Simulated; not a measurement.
# YRbS2, r2SCAN: a self-consistent calculation at fixed positions

Program: an electronic-structure code (development build), plane waves with its own PAW datasets. The cell is strained, with displaced atoms. It was generated, and needn't be a real material.

## Input

Lengths are in Å, energies in eV and positions fractional. Keys for the starting density, mixing and convergence are left out.

```yaml
crystal:
  lattice:
    - [3.894953, -0.048008, 0.023867]
    - [-1.989053, 3.52775, 0.023378]
    - [-1.916434, 1.268631, 7.507197]
  atoms:
    - { symbol: "Y", position: [0.535945, 0.574196, 0.483548] }
    - { symbol: Rb, position: [0.036865, 0.033514, 0.003819] }
    - { symbol: S, position: [0.323821, 0.851071, 0.702175] }
    - { symbol: S, position: [0.835483, 0.282588, 0.293916] }
kpoints:
  mp_grid: { grid: [5, 5, 3], shift: [0.0, 0.0, 0.0] }
magnetization:
  spin_polarized: false
scf:
  occupations: { method: gaussian, width: 0.0115 }
  lower_state_search: "off"
hamiltonian:
  pseudopotentials: { kind: paw }
  xc: r2scan
basis:
  ecutwfc: 500
```

## Result

- Free energy: -8957.6890 eV per cell, -2239.4223 eV per atom (its zero depends on the PAW datasets)
- Energy extrapolated to zero smearing: -8957.6890 eV per cell
- Valence electrons: 32
- k-points at the start of the run: 38
- Spin: not polarised

Electrons near each atom are the smooth valence density's integral over a sphere (radii in Å: Y 1.40, Rb 1.40, S 1.32). The spheres may overlap, only waves up to 11 Å⁻¹ are summed, and the values aren't ionic charges.

| Atom | Electrons |
|---|---|
| Y 1 | 8.82 |
| Rb 2 | 7.52 |
| S 3 | 5.40 |
| S 4 | 5.50 |

Long-wave Fourier components of the smooth valence density, as the integral over the cell of the density times exp(-iG·r), in electrons:

| h k l | d, Å | Re | Im |
|---|---|---|---|
| 0 0 1 | 7.506 | -4.74 | -1.14 |
| 0 0 2 | 3.753 | 5.38 | 0.91 |
| 0 1 0 | 3.450 | 0.78 | 1.06 |
| 1 -1 -1 | 3.399 | -0.77 | -0.84 |
| 0 1 1 | 3.364 | 4.17 | -0.63 |
| 1 0 0 | 3.342 | -0.81 | 0.09 |
| 1 -1 0 | 3.290 | 4.19 | 1.78 |
| 1 0 -1 | 3.209 | 4.67 | 0.14 |
| 0 1 -1 | 2.947 | 12.5 | -5.43 |
| 1 -1 -2 | 2.934 | 14.1 | -0.25 |
| 1 0 1 | 2.917 | 13.2 | -3.96 |
| 0 1 2 | 2.793 | 0.60 | -0.38 |
| 1 -1 1 | 2.735 | 1.59 | -1.92 |
| 1 0 -2 | 2.671 | 1.24 | 0.13 |

This state isn't known to be the ground state.
